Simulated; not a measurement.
# TlBiSe2, a composed functional: a self-consistent calculation at fixed positions

Program: an electronic-structure code (development build), plane waves with its own PAW datasets. The cell is a known structure type with other elements put in, then strained and with its atoms displaced. It was generated, and needn't be a real material.

## Input

Lengths are in Å, energies in eV and positions fractional. Keys for the starting density, mixing and convergence are left out.

```yaml
crystal:
  lattice:
    - [2.095339, 3.725886, -0.040679]
    - [-2.118889, 3.739483, -0.024201]
    - [-0.02142, -2.554999, 7.675503]
  atoms:
    - { symbol: Tl, position: [0.474959, 0.579861, 0.498514] }
    - { symbol: Bi, position: [0.026741, 0.980814, 0.027093] }
    - { symbol: Se, position: [0.178405, 0.307611, 0.768824] }
    - { symbol: Se, position: [0.663205, 0.860872, 0.247942] }
kpoints:
  mp_grid: { grid: [5, 5, 3], shift: [0.0, 0.5, 0.0] }
magnetization:
  spin_polarized: false
scf:
  occupations: { method: methfessel_paxton, width: 0.1055 }
  lower_state_search: "off"
hamiltonian:
  pseudopotentials: { kind: paw }
  xc:
    exchange: { pbe: { weight: 1.0, kappa: 0.451, mu: 0.2134 } }
    correlation: lyp
basis:
  ecutwfc: 420
```

## Result

- Free energy: -34665.1645 eV per cell, -8666.2911 eV per atom (its zero depends on the PAW datasets)
- Energy extrapolated to zero smearing: -34665.1645 eV per cell
- Valence electrons: 60
- k-points at the start of the run: 38
- Spin: not polarised

Electrons near each atom are the smooth valence density's integral over a sphere (radii in Å: Tl 1.40, Bi 1.40, Se 1.40). The spheres may overlap, only waves up to 11 Å⁻¹ are summed, and the values aren't ionic charges.

| Atom | Electrons |
|---|---|
| Tl 1 | 11.21 |
| Bi 2 | 12.66 |
| Se 3 | 14.88 |
| Se 4 | 15.00 |

Long-wave Fourier components of the smooth valence density, as its integral over the cell times exp(-iG·r), in electrons:

| h k l | d, Å | Re | Im |
|---|---|---|---|
| 0 0 1 | 7.653 | 3.46 | -2.40 |
| 0 0 2 | 3.826 | -6.93 | -0.46 |
| 1 1 -1 | 3.694 | -2.96 | 3.92 |
| 0 1 0 | 3.632 | 5.51 | 3.00 |
| 1 0 0 | 3.605 | 0.01 | -3.33 |
| 1 1 0 | 3.531 | -7.11 | -2.38 |
| 0 1 -1 | 3.506 | -4.97 | 9.31 |
| 1 0 -1 | 3.502 | -3.34 | -11.2 |
| 1 1 -2 | 3.154 | 36.5 | 1.40 |
| 0 1 1 | 3.095 | 32.9 | -16.0 |
| 1 0 1 | 3.064 | 34.3 | 8.04 |
| 1 0 -2 | 2.883 | -0.62 | -0.66 |
| 0 1 -2 | 2.874 | -4.69 | 9.19 |
| 1 1 1 | 2.872 | 2.18 | 0.47 |

This state isn't known to be the ground state.
